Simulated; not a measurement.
# SmCe, a composed functional: a self-consistent calculation at fixed positions

Program: an electronic-structure code (development build), plane waves with its own PAW datasets. The cell is a known structure type with other elements put in, at an estimated volume. It was generated, and needn't be a real material.

## Input

Lengths are in Å, energies in eV and positions fractional. Keys for the starting density, mixing and convergence are left out.

```yaml
crystal:
  lattice:
    - [0.0, 3.203731, 3.203731]
    - [3.203731, 0.0, 3.203731]
    - [3.203731, 3.203731, 0.0]
  atoms:
    - { symbol: Sm, position: [0.0, 0.0, 0.0] }
    - { symbol: Ce, position: [0.5, 0.5, 0.5] }
kpoints:
  mp_grid: { grid: [3, 3, 3], shift: [0, 0, 0] }
magnetization:
  spin_polarized: false
scf:
  occupations: { method: gaussian, width: 0.1702 }
hamiltonian:
  pseudopotentials: { kind: paw }
  xc:
    exchange: pbe
    correlation: pbe
    exx: [{ coeff: 0.359, omega: 0.686 }, { coeff: 0.037 }]
basis:
  ecutwfc: 420
```

## Result

The hybrid ran on the mesh above. Its free energy and density were then corrected to a 5×5×5 mesh, by adding the change that a PBE run showed between the two meshes.

- Free energy: -14819.5086 eV per cell, -7409.7543 eV per atom (its zero depends on the PAW datasets)
- Valence electrons: 28
- Spin: not polarised

Electrons near each atom are the smooth valence density's integral over a sphere (radii in Å: Sm 1.40, Ce 1.40). The spheres may overlap, only waves up to 11 Å⁻¹ are summed, and the values aren't ionic charges.

| Atom | Electrons |
|---|---|
| Sm 1 | 13.91 |
| Ce 2 | 9.38 |

Long-wave Fourier components of the smooth valence density, as its integral over the cell times exp(-iG·r), in electrons:

| h k l | d, Å | Re | Im |
|---|---|---|---|
| 0 0 1 | 3.699 | 4.32 | 0.00 |
| 0 1 0 | 3.699 | 4.32 | 0.00 |
| 1 0 0 | 3.699 | 4.32 | 0.00 |
| 1 1 1 | 3.699 | 4.32 | 0.00 |
| 0 1 1 | 3.204 | 14.0 | 0.00 |
| 1 0 1 | 3.204 | 14.0 | 0.00 |
| 1 1 0 | 3.204 | 14.0 | 0.00 |
| 0 1 -1 | 2.265 | 8.65 | 0.00 |
| 1 0 -1 | 2.265 | 8.72 | 0.00 |
| 1 1 2 | 2.265 | 8.71 | 0.00 |
| 1 2 1 | 2.265 | 8.72 | 0.00 |
| 1 -1 0 | 2.265 | 8.71 | 0.00 |
| 2 1 1 | 2.265 | 8.65 | 0.00 |
| 0 1 2 | 1.932 | 3.65 | 0.00 |

A later search on this cell and these settings reached a lower state, so the state above isn't the ground state.
